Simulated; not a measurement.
# Sr2CuO6Mo, PBEsol +U: a self-consistent calculation at fixed positions

Program: an electronic-structure code (development build), plane waves with its own PAW datasets. The cell is a known structure type with other elements put in, then strained and with its atoms displaced. It was generated, and needn't be a real material.

## Input

Lengths are in Å, energies in eV and positions fractional. Keys for the starting density, mixing and convergence are left out.

```yaml
crystal:
  lattice:
    - [-0.014282, 5.437078, -0.086186]
    - [5.441583, -0.014282, 0.017858]
    - [2.69981, 2.778197, -4.211876]
  atoms:
    - { symbol: Sr, position: [0.73187, 0.33857, 0.456047] }
    - { symbol: Sr, position: [0.279049, 0.736378, 0.486311] }
    - { symbol: Cu, position: [0.019443, 0.007443, 0.943908] }
    - { symbol: O, position: [0.274565, 0.278537, 0.439469] }
    - { symbol: O, position: [0.678634, 0.688121, 0.576972] }
    - { symbol: Mo, position: [0.498788, 0.495612, 0.018336] }
    - { symbol: O, position: [0.181004, 0.251348, 0.032999] }
    - { symbol: O, position: [0.282734, 0.803189, 0.030324] }
    - { symbol: O, position: [0.769731, 0.679076, 0.994957] }
    - { symbol: O, position: [0.730392, 0.209493, 0.934779] }
kpoints:
  mp_grid: { grid: [4, 4, 4], shift: [0.5, 0.5, 0.5] }
magnetization:
  spin_polarized: false
scf:
  occupations: { method: methfessel_paxton, width: 0.2495 }
hamiltonian:
  pseudopotentials: { kind: paw }
  xc: pbesol
  hubbard:
    projectors: all-electron-ortho-atomic
    sites:
      - { species: Cu, l: d, u_eff: 1.13 }
      - { species: Mo, l: d, u_eff: 1.79 }
      - { species: O, l: p, u_eff: 2.24 }
basis:
  ecutwfc: 420
```

## Result

- Free energy: -21832.4725 eV per cell, -2183.2473 eV per atom (its zero depends on the PAW datasets)
- Energy extrapolated to zero smearing: -21832.4680 eV per cell
- Valence electrons: 89
- k-points at the start of the run: 32
- Spin: not polarised

Electrons near each atom are the smooth valence density's integral over a sphere (radii in Å: Sr 1.40, Cu 1.40, O 0.95, Mo 1.40). The spheres may overlap, only waves up to 11 Å⁻¹ are summed, and the values aren't ionic charges.

| Atom | Electrons |
|---|---|
| Sr 1 | 8.22 |
| Sr 2 | 8.08 |
| Cu 3 | 19.09 |
| O 4 | 5.85 |
| O 5 | 5.77 |
| Mo 6 | 14.25 |
| O 7 | 5.63 |
| O 8 | 5.68 |
| O 9 | 5.92 |
| O 10 | 5.66 |

Eigenvalues of the Hubbard occupation matrices (for one spin):

- Cu 3 3d: 0.75 0.98 0.99 0.99 0.99
- O 4 2p: 0.82 0.83 0.87
- O 5 2p: 0.83 0.84 0.88
- Mo 6 4d: 0.38 0.39 0.40 0.42 0.43
- O 7 2p: 0.78 0.86 0.92
- O 8 2p: 0.78 0.88 0.90
- O 9 2p: 0.80 0.83 0.85
- O 10 2p: 0.77 0.89 0.90

Long-wave Fourier components of the smooth valence density, as its integral over the cell times exp(-iG·r), in electrons:

| h k l | d, Å | Re | Im |
|---|---|---|---|
| 1 0 1 | 4.623 | 4.70 | 4.79 |
| 0 1 0 | 4.573 | -0.04 | -1.11 |
| 0 1 1 | 4.546 | 9.58 | 5.39 |
| 1 0 0 | 4.491 | 2.31 | -1.94 |
| 0 0 1 | 4.176 | 23.3 | 2.85 |
| 1 -1 0 | 3.855 | 23.5 | -3.59 |
| 1 1 1 | 3.836 | 20.4 | 2.56 |
| 1 -1 1 | 2.872 | 18.9 | 3.63 |
| 1 1 2 | 2.850 | 15.2 | 4.30 |
| 1 1 0 | 2.800 | 21.6 | -9.93 |
| 1 -1 -1 | 2.795 | 18.9 | -4.63 |
| 0 2 1 | 2.721 | 23.2 | -0.15 |
| 2 0 1 | 2.717 | 21.8 | 1.79 |
| 1 0 2 | 2.510 | 1.99 | 7.15 |

This state isn't known to be the ground state.
